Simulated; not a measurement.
# Br4Cu4Se4Hg4, a composed functional +U: a self-consistent calculation at fixed positions

Program: an electronic-structure code (development build), plane waves with its own PAW datasets. The cell is a slab in vacuum. It was generated, and needn't be a real material.

## Input

Lengths are in Å, energies in eV and positions fractional. Keys for the starting density, mixing and convergence are left out.

```yaml
crystal:
  lattice:
    - [10.100159, 0.0, 0.0]
    - [0.001221, 4.269135, 0.0]
    - [0.0, 0.0, 24.35524765]
  atoms:
    - { symbol: Br, position: [0.24783, 0.009472, 0.44118167] }
    - { symbol: Br, position: [0.747779, 0.990304, 0.46550209] }
    - { symbol: Cu, position: [0.098183, 0.010884, 0.34900076] }
    - { symbol: Cu, position: [0.411264, 0.034729, 0.35025586] }
    - { symbol: Cu, position: [0.596963, 0.021366, 0.55900821] }
    - { symbol: Cu, position: [0.899518, 0.010056, 0.55574716] }
    - { symbol: Br, position: [0.25097, 0.008975, 0.65099924] }
    - { symbol: Br, position: [0.757463, 0.016152, 0.6357978] }
    - { symbol: Se, position: [0.01605, 0.463038, 0.55279496] }
    - { symbol: Se, position: [0.497225, 0.554246, 0.5477068] }
    - { symbol: Se, position: [0.4876, 0.51308, 0.35205145] }
    - { symbol: Se, position: [0.998619, 0.507551, 0.3533231] }
    - { symbol: Hg, position: [0.268488, 0.537042, 0.55856621] }
    - { symbol: Hg, position: [0.747114, 0.507625, 0.35433159] }
    - { symbol: Hg, position: [0.995933, 0.501056, 0.44898015] }
    - { symbol: Hg, position: [0.502798, 0.47164, 0.44844596] }
kpoints:
  mp_grid: { grid: [2, 4, 1], shift: [0.5, 0.5, 0.0] }
magnetization:
  spin_polarized: false
scf:
  occupations: { method: fermi_dirac }
  lower_state_search: "off"
hamiltonian:
  pseudopotentials: { kind: paw }
  xc: { exchange: { rpbe: 0.15, pbe: 0.85 }, correlation: lda }
  hubbard:
    projectors: all-electron-ortho-atomic
    sites: [{ species: Cu, l: d, u_eff: 5.68 }]
efield:
  axis: 3
  dipole_correction: true
  amplitude: -0.265
basis:
  ecutwfc: 420
```

## Result

- Free energy: -115601.7220 eV per cell, -7225.1076 eV per atom (its zero depends on the PAW datasets)
- Energy extrapolated to zero smearing: -115601.6245 eV per cell
- Valence electrons: 248
- k-points at the start of the run: 4
- Spin: not polarised

Electrons near each atom are the smooth valence density's integral over a sphere (radii in Å: Br 1.40, Cu 1.40, Se 1.40, Hg 1.40). The spheres may overlap, only waves up to 11 Å⁻¹ are summed, and the values aren't ionic charges.

| Atom | Electrons |
|---|---|
| Br 1 | 6.10 |
| Br 2 | 6.11 |
| Cu 3 | 18.43 |
| Cu 4 | 18.61 |
| Cu 5 | 18.57 |
| Cu 6 | 18.56 |
| Br 7 | 5.95 |
| Br 8 | 6.07 |
| Se 9 | 15.11 |
| Se 10 | 15.37 |
| Se 11 | 15.36 |
| Se 12 | 15.31 |
| Hg 13 | 18.65 |
| Hg 14 | 18.56 |
| Hg 15 | 18.69 |
| Hg 16 | 18.72 |

Eigenvalues of the Hubbard occupation matrices (for one spin):

- Cu 3 3d: 0.98 0.99 1.00 1.00 1.00
- Cu 4 3d: 0.98 0.99 0.99 1.00 1.00
- Cu 5 3d: 0.98 0.99 0.99 0.99 1.00
- Cu 6 3d: 0.98 0.99 0.99 0.99 1.00

Long-wave Fourier components of the smooth valence density, as the integral over the cell of the density times exp(-iG·r), in electrons:

| h k l | d, Å | Re | Im |
|---|---|---|---|
| 0 0 1 | 24.355 | -197 | -46.8 |
| 0 0 2 | 12.178 | 80.8 | 45.5 |
| 1 0 0 | 10.100 | -3.13 | -0.98 |
| 1 0 1 | 9.330 | -0.18 | -1.01 |
| 1 0 -1 | 9.330 | 5.57 | -1.51 |
| 0 0 3 | 8.118 | 19.4 | 9.39 |
| 1 0 2 | 7.774 | 2.50 | 5.71 |
| 1 0 -2 | 7.774 | -5.83 | 5.46 |
| 1 0 3 | 6.328 | -2.44 | -8.49 |
| 1 0 -3 | 6.328 | 3.74 | -6.14 |
| 0 0 4 | 6.089 | -48.9 | -75.8 |
| 1 0 4 | 5.215 | 0.40 | 6.53 |
| 1 0 -4 | 5.215 | -0.61 | 1.96 |
| 2 0 0 | 5.050 | 58.5 | 3.30 |

This state isn't known to be the ground state.
